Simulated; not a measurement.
# K2F6Cu2, PBE: a self-consistent calculation at fixed positions

Program: an electronic-structure code (development build), plane waves with its own PAW datasets. The cell is strained, with displaced atoms. It was generated, and needn't be a real material.

## Input

Lengths are in Å, energies in eV and positions fractional. Keys for the starting density, mixing and convergence are left out.

```yaml
crystal:
  lattice:
    - [-2.917372, 2.960832, 3.932181]
    - [2.8961, -2.957779, 3.914006]
    - [2.909094, 2.949502, -3.9299]
  atoms:
    - { symbol: K, position: [0.997208, 0.996338, 0.99591] }
    - { symbol: K, position: [0.496434, 0.487835, 0.989573] }
    - { symbol: F, position: [0.732635, 0.226189, 0.961263] }
    - { symbol: F, position: [0.232651, 0.276968, 0.502171] }
    - { symbol: F, position: [0.261482, 0.765075, 0.038469] }
    - { symbol: F, position: [0.775897, 0.72917, 0.498462] }
    - { symbol: Cu, position: [0.500655, 0.003989, 0.504066] }
    - { symbol: Cu, position: [0.999689, 0.505572, 0.502526] }
    - { symbol: F, position: [0.744633, 0.24878, 0.493952] }
    - { symbol: F, position: [0.245645, 0.748327, 0.497138] }
kpoints:
  mp_grid: { grid: [4, 4, 4], shift: [0.5, 0.0, 0.0] }
magnetization:
  spin_polarized: false
scf:
  occupations: { method: gaussian, width: 0.1145 }
  lower_state_search: "off"
hamiltonian:
  pseudopotentials: { kind: paw }
  xc: pbe
basis:
  ecutwfc: 420
```

## Result

- Free energy: -21173.2992 eV per cell, -2117.3299 eV per atom (its zero depends on the PAW datasets)
- Energy extrapolated to zero smearing: -21173.2919 eV per cell
- Valence electrons: 98
- k-points at the start of the run: 32
- Spin: not polarised

Electrons near each atom are the smooth valence density's integral over a sphere (radii in Å: K 1.40, F 0.96, Cu 1.40). The spheres may overlap, only waves up to 11 Å⁻¹ are summed, and the values aren't ionic charges.

| Atom | Electrons |
|---|---|
| K 1 | 8.57 |
| K 2 | 8.54 |
| F 3 | 6.80 |
| F 4 | 6.80 |
| F 5 | 6.79 |
| F 6 | 6.80 |
| Cu 7 | 18.90 |
| Cu 8 | 19.03 |
| F 9 | 6.68 |
| F 10 | 6.68 |

Long-wave Fourier components of the smooth valence density, as the integral over the cell of the density times exp(-iG·r), in electrons:

| h k l | d, Å | Re | Im |
|---|---|---|---|
| 1 0 0 | 4.723 | 0.54 | -0.01 |
| 0 1 -1 | 4.719 | 0.37 | -0.49 |
| 1 0 -1 | 4.679 | -0.02 | 0.38 |
| 0 1 0 | 4.655 | -0.34 | -0.12 |
| 1 -1 0 | 4.147 | -32.3 | -1.56 |
| 0 0 1 | 4.136 | -32.1 | 0.93 |
| 1 1 -1 | 3.923 | 56.5 | -0.16 |
| 1 -1 1 | 2.955 | 28.2 | 1.11 |
| 1 -1 -1 | 2.903 | 28.1 | 0.77 |
| 2 0 -1 | 2.856 | -8.05 | -1.15 |
| 1 1 -2 | 2.851 | -8.03 | 0.23 |
| 0 2 -1 | 2.844 | -8.08 | 0.58 |
| 1 1 0 | 2.841 | -7.91 | 2.96 |
| 2 -1 0 | 2.502 | 4.68 | -0.24 |

This state isn't known to be the ground state.
